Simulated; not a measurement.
# N2Co4, a composed functional: a self-consistent calculation at fixed positions

Program: an electronic-structure code (development build), plane waves with its own PAW datasets. The cell is a known structure type with other elements put in, then strained and with its atoms displaced. It was generated, and needn't be a real material.

## Input

Lengths are in Å, energies in eV and positions fractional. Keys for the starting density, mixing and convergence are left out.

```yaml
crystal:
  lattice:
    - [2.574101, -0.036607, -0.060704]
    - [-0.063398, 4.458238, -0.113117]
    - [-0.097, -0.104369, 4.186204]
  atoms:
    - { symbol: "N", position: [0.996091, 0.983575, 0.983739] }
    - { symbol: "N", position: [0.502869, 0.49474, 0.498966] }
    - { symbol: Co, position: [0.014166, 0.354385, 0.264992], spin: 3.0 }
    - { symbol: Co, position: [0.486843, 0.140921, 0.750969], spin: 3.0 }
    - { symbol: Co, position: [0.030241, 0.649194, 0.756754], spin: 3.0 }
    - { symbol: Co, position: [0.494963, 0.861791, 0.224416], spin: 3.0 }
kpoints:
  mp_grid: { grid: [7, 4, 4], shift: [0.0, 0.0, 0.5] }
magnetization:
  spin_polarized: true
scf:
  occupations: { method: fermi_dirac }
hamiltonian:
  pseudopotentials: { kind: paw }
  xc: { exchange: r2scan, correlation: pbe }
basis:
  ecutwfc: 500
```

## Result

- Free energy: -21291.2357 eV per cell, -3548.5393 eV per atom (its zero depends on the PAW datasets)
- Energy extrapolated to zero smearing: -21291.1760 eV per cell
- Valence electrons: 78
- k-points at the start of the run: 56
- Spin: collinear, with every site's spin moment under 0.01 μB

Electrons near each atom are the smooth valence density's integral over a sphere (radii in Å: N 1.02, Co 1.39). The spheres may overlap, only waves up to 11 Å⁻¹ are summed, and the values aren't ionic charges.

| Atom | Electrons |
|---|---|
| N 1 | 5.71 |
| N 2 | 5.58 |
| Co 3 | 18.56 |
| Co 4 | 18.29 |
| Co 5 | 18.62 |
| Co 6 | 18.37 |

Long-wave Fourier components of the smooth valence density, as its integral over the cell times exp(-iG·r), in electrons:

| h k l | d, Å | Re | Im |
|---|---|---|---|
| 0 1 0 | 4.452 | 1.12 | 0.33 |
| 0 0 1 | 4.179 | 1.64 | 0.62 |
| 0 1 -1 | 3.128 | 9.42 | 2.89 |
| 0 1 1 | 2.972 | 7.33 | 3.82 |
| 1 0 0 | 2.571 | -0.23 | -4.46 |
| 1 -1 0 | 2.256 | -21.6 | 0.55 |
| 1 0 -1 | 2.238 | 1.02 | -0.10 |
| 0 2 0 | 2.226 | -4.68 | 0.85 |
| 1 1 0 | 2.198 | -20.4 | 1.44 |
| 1 0 1 | 2.144 | 3.89 | 0.00 |
| 0 0 2 | 2.089 | -34.7 | 0.20 |
| 0 2 -1 | 2.008 | -37.4 | 1.13 |
| 1 1 -1 | 2.001 | 29.5 | -1.70 |
| 1 -1 -1 | 1.999 | -30.5 | 0.77 |

This state isn't known to be the ground state.
